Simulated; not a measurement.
# Pb4Sn2, LDA: a self-consistent calculation at fixed positions

Program: an electronic-structure code (development build), plane waves with its own PAW datasets. The cell is a crystal's, with a point defect. It was generated, and needn't be a real material.

## Input

Lengths are in Å, energies in eV and positions fractional. Keys for the starting density, mixing and convergence are left out.

```yaml
crystal:
  lattice:
    - [0.021969, 5.956197, -0.08495]
    - [7.560188, -2.951005, -0.02343]
    - [3.339088, 0.108569, -6.933343]
  atoms:
    - { symbol: Pb, position: [0.821768, 0.657994, 0.628032] }
    - { symbol: Sn, position: [0.186946, 0.32961, 0.38274] }
    - { symbol: Pb, position: [0.122991, 0.285554, 0.877244] }
    - { symbol: Pb, position: [0.850214, 0.748395, 0.06313] }
    - { symbol: Pb, position: [0.514074, 0.052072, 0.733213] }
    - { symbol: Sn, position: [0.473157, 0.933847, 0.26884] }
kpoints:
  mp_grid: { grid: [4, 3, 3], shift: [0.5, 0.5, 0.5] }
magnetization:
  spin_polarized: false
scf:
  occupations: { method: fermi_dirac }
  lower_state_search: "off"
hamiltonian:
  pseudopotentials: { kind: paw }
  xc: lda
basis:
  ecutwfc: 420
```

## Result

- Free energy: -58162.5591 eV per cell, -9693.7598 eV per atom (its zero depends on the PAW datasets)
- Energy extrapolated to zero smearing: -58162.4676 eV per cell
- Valence electrons: 84
- k-points at the start of the run: 18
- Spin: not polarised

Electrons near each atom are the smooth valence density's integral over a sphere (radii in Å: Pb 1.40, Sn 1.40). The spheres may overlap, only waves up to 11 Å⁻¹ are summed, and the values aren't ionic charges.

| Atom | Electrons |
|---|---|
| Pb 1 | 11.81 |
| Sn 2 | 11.93 |
| Pb 3 | 11.83 |
| Pb 4 | 11.83 |
| Pb 5 | 11.82 |
| Sn 6 | 11.94 |

Long-wave Fourier components of the smooth valence density, as its integral over the cell times exp(-iG·r), in electrons:

| h k l | d, Å | Re | Im |
|---|---|---|---|
| 0 0 1 | 6.902 | -0.36 | 4.06 |
| 0 1 0 | 6.793 | 7.40 | 0.72 |
| 0 1 1 | 6.479 | 11.4 | 1.07 |
| 1 -1 0 | 5.465 | 5.78 | 2.41 |
| 1 0 0 | 5.442 | 1.46 | -0.22 |
| 1 0 1 | 4.769 | -0.64 | 7.13 |
| 1 -1 -1 | 4.641 | -3.30 | 0.31 |
| 0 1 -1 | 4.032 | -2.07 | 4.99 |
| 1 -1 1 | 3.999 | 12.5 | 0.68 |
| 1 0 -1 | 3.906 | 13.4 | -0.02 |
| 0 1 2 | 3.836 | 12.6 | 2.86 |
| 1 1 1 | 3.814 | 0.93 | -1.30 |
| 0 2 1 | 3.780 | 11.8 | 1.59 |
| 1 -2 -1 | 3.763 | -2.99 | -2.00 |

This state isn't known to be the ground state.
